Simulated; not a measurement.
# Ru3Te2, a composed functional: a self-consistent calculation at fixed positions

Program: an electronic-structure code (development build), plane waves with its own PAW datasets. The cell is a known structure type with other elements put in, at an estimated volume. It was generated, and needn't be a real material.

## Input

Lengths are in Å, energies in eV and positions fractional. Keys for the starting density, mixing and convergence are left out.

```yaml
crystal:
  lattice:
    - [4.63101103, 0.0, 0.0]
    - [-0.02424698, 4.63094241, 0.0]
    - [-0.02424698, -0.0243731, 4.6308849]
  atoms:
    - { symbol: Ru, position: [0.5, 0.25, 0.75] }
    - { symbol: Ru, position: [0.75, 0.5, 0.25] }
    - { symbol: Ru, position: [0.25, 0.75, 0.5] }
    - { symbol: Te, position: [0.25, 0.25, 0.25] }
    - { symbol: Te, position: [0.75, 0.75, 0.75] }
kpoints:
  mp_grid: { grid: [4, 4, 4], shift: [0.5, 0.5, 0.5] }
magnetization:
  spin_polarized: false
scf:
  occupations: { method: methfessel_paxton, width: 0.0122 }
  lower_state_search: "off"
hamiltonian:
  pseudopotentials: { kind: paw }
  xc:
    exchange: { pbe: { weight: 1.0, kappa: 0.865, mu: 0.161 } }
    correlation: lda
basis:
  ecutwfc: 420
```

## Result

- Free energy: -31628.7247 eV per cell, -6325.7449 eV per atom (its zero depends on the PAW datasets)
- Energy extrapolated to zero smearing: -31628.7247 eV per cell
- Valence electrons: 80
- k-points at the start of the run: 10
- Spin: not polarised

Electrons near each atom are the smooth valence density's integral over a sphere (radii in Å: Ru 1.40, Te 1.40). The spheres may overlap, only waves up to 11 Å⁻¹ are summed, and the values aren't ionic charges.

| Atom | Electrons |
|---|---|
| Ru 1 | 15.36 |
| Ru 2 | 15.36 |
| Ru 3 | 15.36 |
| Te 4 | 14.48 |
| Te 5 | 14.48 |

Long-wave Fourier components of the smooth valence density, as its integral over the cell times exp(-iG·r), in electrons:

| h k l | d, Å | Re | Im |
|---|---|---|---|
| 1 0 0 | 4.631 | -12.8 | 0.00 |
| 0 0 1 | 4.631 | -12.8 | 0.00 |
| 0 1 0 | 4.631 | -12.8 | 0.00 |
| 1 0 -1 | 3.283 | 9.63 | 20.9 |
| 0 1 -1 | 3.283 | 9.63 | -20.9 |
| 1 -1 0 | 3.283 | 9.63 | -20.9 |
| 0 1 1 | 3.266 | -9.60 | 0.00 |
| 1 0 1 | 3.266 | -9.60 | 0.00 |
| 1 1 0 | 3.266 | -9.60 | 0.00 |
| 1 1 -1 | 2.678 | 8.63 | 0.00 |
| 1 -1 1 | 2.678 | 8.63 | 0.00 |
| 1 -1 -1 | 2.678 | 8.63 | 0.00 |
| 1 1 1 | 2.660 | -25.8 | 0.00 |
| 2 0 0 | 2.315 | -21.8 | 0.00 |

This state isn't known to be the ground state.
